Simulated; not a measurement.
# H, PBE: a self-consistent calculation at fixed positions

Program: an electronic-structure code (development build), plane waves with its own PAW datasets. The system is an isolated atom, molecule or cluster in a periodic box.

## Input

Lengths are in Å, energies in eV and positions fractional. Keys for the starting density, mixing and convergence are left out.

```yaml
crystal:
  lattice:
    - [6.016325, 0.0, 0.0]
    - [0.0, 8.535495, 0.0]
    - [0.0, 0.0, 8.685975]
  atoms:
    - { symbol: H, position: [0.997362, 0.939977, 0.476693] }
kpoints:
  mp_grid: { grid: [1, 1, 1], shift: [0.0, 0.0, 0.0] }
magnetization:
  spin_polarized: false
scf:
  occupations: { method: fermi_dirac }
  lower_state_search: "off"
hamiltonian:
  pseudopotentials: { kind: paw }
  xc: pbe
basis:
  ecutwfc: 420
```

## Result

- Free energy: -12.6364 eV per cell, -12.6364 eV per atom (its zero depends on the PAW datasets)
- Energy extrapolated to zero smearing: -12.5671 eV per cell
- Valence electrons: 1
- k-points at the start of the run: 1
- Spin: not polarised

Electrons near each atom are the smooth valence density's integral over a sphere (radii in Å: H 0.66). The spheres may overlap, only waves up to 11 Å⁻¹ are summed, and the values aren't ionic charges.

| Atom | Electrons |
|---|---|
| H 1 | 0.41 |

Long-wave Fourier components of the smooth valence density, as its integral over the cell times exp(-iG·r), in electrons:

| h k l | d, Å | Re | Im |
|---|---|---|---|
| 0 0 1 | 8.686 | -0.91 | -0.13 |
| 0 1 0 | 8.536 | 0.85 | 0.34 |
| 0 1 1 | 6.088 | -0.73 | -0.42 |
| 0 1 -1 | 6.088 | -0.82 | -0.19 |
| 1 0 0 | 6.016 | 0.83 | 0.01 |
| 1 0 1 | 4.946 | -0.76 | -0.12 |
| 1 0 -1 | 4.946 | -0.76 | 0.10 |
| 1 1 0 | 4.918 | 0.71 | 0.29 |
| 1 -1 0 | 4.918 | 0.72 | -0.27 |
| 0 0 2 | 4.343 | 0.69 | 0.21 |
| 1 1 1 | 4.279 | -0.61 | -0.37 |
| 1 1 -1 | 4.279 | -0.69 | -0.17 |
| 1 -1 1 | 4.279 | -0.70 | 0.15 |
| 1 -1 -1 | 4.279 | -0.62 | 0.35 |

This state isn't known to be the ground state.
